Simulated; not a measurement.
# Fe4Pr2Ge4, PBE: a self-consistent calculation at fixed positions

Program: an electronic-structure code (development build), plane waves with its own PAW datasets. The cell matches entry 1539678 of the Crystallography Open Database, at 0.981 times its volume per atom.

## Input

Lengths are in Å, energies in eV and positions fractional. Keys for the starting density, mixing and convergence are left out.

```yaml
crystal:
  lattice:
    - [-2.01442478, 2.01442478, 5.23601409]
    - [4.02884955, -4.02884955, 10.47202819]
    - [2.01442478, 2.01442478, -5.23601409]
  atoms:
    - { symbol: Fe, position: [0.75, 0.125, 0.5] }
    - { symbol: Fe, position: [0.75, 0.625, 0.5] }
    - { symbol: Fe, position: [0.25, 0.375, 0.5] }
    - { symbol: Fe, position: [0.25, 0.875, 0.5] }
    - { symbol: Pr, position: [0.0, 0.0, 0.0] }
    - { symbol: Pr, position: [0.0, 0.5, 0.0] }
    - { symbol: Ge, position: [0.378, 0.189, 0.0] }
    - { symbol: Ge, position: [0.378, 0.689, 0.0] }
    - { symbol: Ge, position: [0.622, 0.311, 0.0] }
    - { symbol: Ge, position: [0.622, 0.811, 0.0] }
kpoints:
  mp_grid: { grid: [5, 3, 6], shift: [0.5, 0.0, 0.5] }
magnetization:
  spin_polarized: true
scf:
  occupations: { method: fermi_dirac, width: 0.0116 }
hamiltonian:
  pseudopotentials: { kind: paw }
  xc: pbe
basis:
  ecutwfc: 420
```

## Result

- Free energy: -48975.1581 eV per cell, -4897.5158 eV per atom (its zero depends on the PAW datasets)
- Energy extrapolated to zero smearing: -48975.1553 eV per cell
- Valence electrons: 146
- k-points at the start of the run: 45
- Spin: collinear
- Total spin moment of the cell: about 0.0 μB

Electrons near each atom are the smooth valence density's integral over a sphere (radii in Å: Fe 1.40, Pr 1.40, Ge 1.40). The spheres may overlap, only waves up to 11 Å⁻¹ are summed, and the values aren't ionic charges. The spin moments are the program's own, from other spheres that don't overlap.

| Atom | Electrons | Spin moment, μB |
|---|---|---|
| Fe 1 | 15.79 | -1.22 |
| Fe 2 | 15.79 | -1.22 |
| Fe 3 | 15.79 | -1.22 |
| Fe 4 | 15.79 | -1.22 |
| Pr 5 | 10.48 | 2.09 |
| Pr 6 | 10.48 | 2.09 |
| Ge 7 | 13.34 | 0.04 |
| Ge 8 | 13.34 | 0.04 |
| Ge 9 | 13.34 | 0.04 |
| Ge 10 | 13.34 | 0.04 |

Long-wave Fourier components of the smooth valence density, as its integral over the cell times exp(-iG·r), in electrons:

| h k l | d, Å | Re | Im |
|---|---|---|---|
| 1 2 -1 | 5.236 | -35.9 | 0.00 |
| 0 2 -1 | 3.760 | -16.5 | 0.00 |
| 1 0 0 | 3.760 | -16.5 | 0.00 |
| 0 2 0 | 3.760 | -16.5 | 0.00 |
| 1 0 -1 | 3.760 | -16.5 | 0.00 |
| 0 0 1 | 2.849 | 3.44 | 0.00 |
| 1 -2 0 | 2.849 | 3.44 | 0.00 |
| 2 2 -1 | 2.638 | 33.0 | 0.00 |
| 1 4 -2 | 2.638 | 33.0 | 0.00 |
| 1 4 -1 | 2.638 | 33.0 | 0.00 |
| 2 2 -2 | 2.638 | 33.0 | 0.00 |
| 2 4 -2 | 2.618 | 15.0 | 0.00 |
| 1 2 0 | 2.502 | 50.1 | 0.00 |
| 0 4 -1 | 2.502 | 50.1 | 0.00 |

A later search on this cell and these settings reached a state 8.8 meV per atom lower, so the state above isn't the ground state. An open f shell has many self-consistent states, and a run often ends in a higher one.
